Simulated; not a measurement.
# ReK2Br6, r2SCAN: a self-consistent calculation at fixed positions

Program: an electronic-structure code (development build), plane waves with its own PAW datasets. The cell is a known structure type with other elements put in, at an estimated volume. It was generated, and needn't be a real material.

## Input

Lengths are in Å, energies in eV and positions fractional. Keys for the starting density, mixing and convergence are left out.

```yaml
crystal:
  lattice:
    - [0.0, 5.196595, 5.196595]
    - [5.196595, 0.0, 5.196595]
    - [5.196595, 5.196595, 0.0]
  atoms:
    - { symbol: Re, position: [0.0, 0.0, 0.0] }
    - { symbol: K, position: [0.25, 0.25, 0.25] }
    - { symbol: K, position: [0.75, 0.75, 0.75] }
    - { symbol: Br, position: [0.76, 0.24, 0.24] }
    - { symbol: Br, position: [0.24, 0.76, 0.24] }
    - { symbol: Br, position: [0.24, 0.76, 0.76] }
    - { symbol: Br, position: [0.76, 0.24, 0.76] }
    - { symbol: Br, position: [0.24, 0.24, 0.76] }
    - { symbol: Br, position: [0.76, 0.76, 0.24] }
kpoints:
  mp_grid: { grid: [3, 3, 3], shift: [0.0, 0.0, 0.0] }
magnetization:
  spin_polarized: false
scf:
  occupations: { method: gaussian, width: 0.0128 }
  lower_state_search: "off"
hamiltonian:
  pseudopotentials: { kind: paw }
  xc: r2scan
basis:
  ecutwfc: 500
```

## Result

- Free energy: -30732.3596 eV per cell, -3414.7066 eV per atom (its zero depends on the PAW datasets)
- Energy extrapolated to zero smearing: -30732.3578 eV per cell
- Valence electrons: 75
- k-points at the start of the run: 4
- Spin: not polarised

Electrons near each atom are the smooth valence density's integral over a sphere (radii in Å: Re 1.40, K 1.40, Br 1.40). The spheres may overlap, only waves up to 11 Å⁻¹ are summed, and the values aren't ionic charges.

| Atom | Electrons |
|---|---|
| Re 1 | 13.55 |
| K 2 | 7.78 |
| K 3 | 7.78 |
| Br 4 | 6.14 |
| Br 5 | 6.14 |
| Br 6 | 6.14 |
| Br 7 | 6.14 |
| Br 8 | 6.14 |
| Br 9 | 6.14 |

Long-wave Fourier components of the smooth valence density, as its integral over the cell times exp(-iG·r), in electrons:

| h k l | d, Å | Re | Im |
|---|---|---|---|
| 0 0 1 | 6.000 | 14.7 | 0.00 |
| 0 1 0 | 6.000 | 14.7 | 0.00 |
| 1 0 0 | 6.000 | 14.7 | 0.00 |
| 1 1 1 | 6.000 | 14.7 | 0.00 |
| 0 1 1 | 5.197 | 8.43 | 0.00 |
| 1 0 1 | 5.197 | 8.43 | 0.00 |
| 1 1 0 | 5.197 | 8.43 | 0.00 |
| 0 1 -1 | 3.675 | 13.7 | 0.00 |
| 1 0 -1 | 3.675 | 13.7 | 0.00 |
| 1 1 2 | 3.675 | 13.7 | 0.00 |
| 1 2 1 | 3.675 | 13.7 | 0.00 |
| 1 -1 0 | 3.675 | 13.7 | 0.00 |
| 2 1 1 | 3.675 | 13.7 | 0.00 |
| 0 1 2 | 3.134 | 8.13 | 0.00 |

This state isn't known to be the ground state.
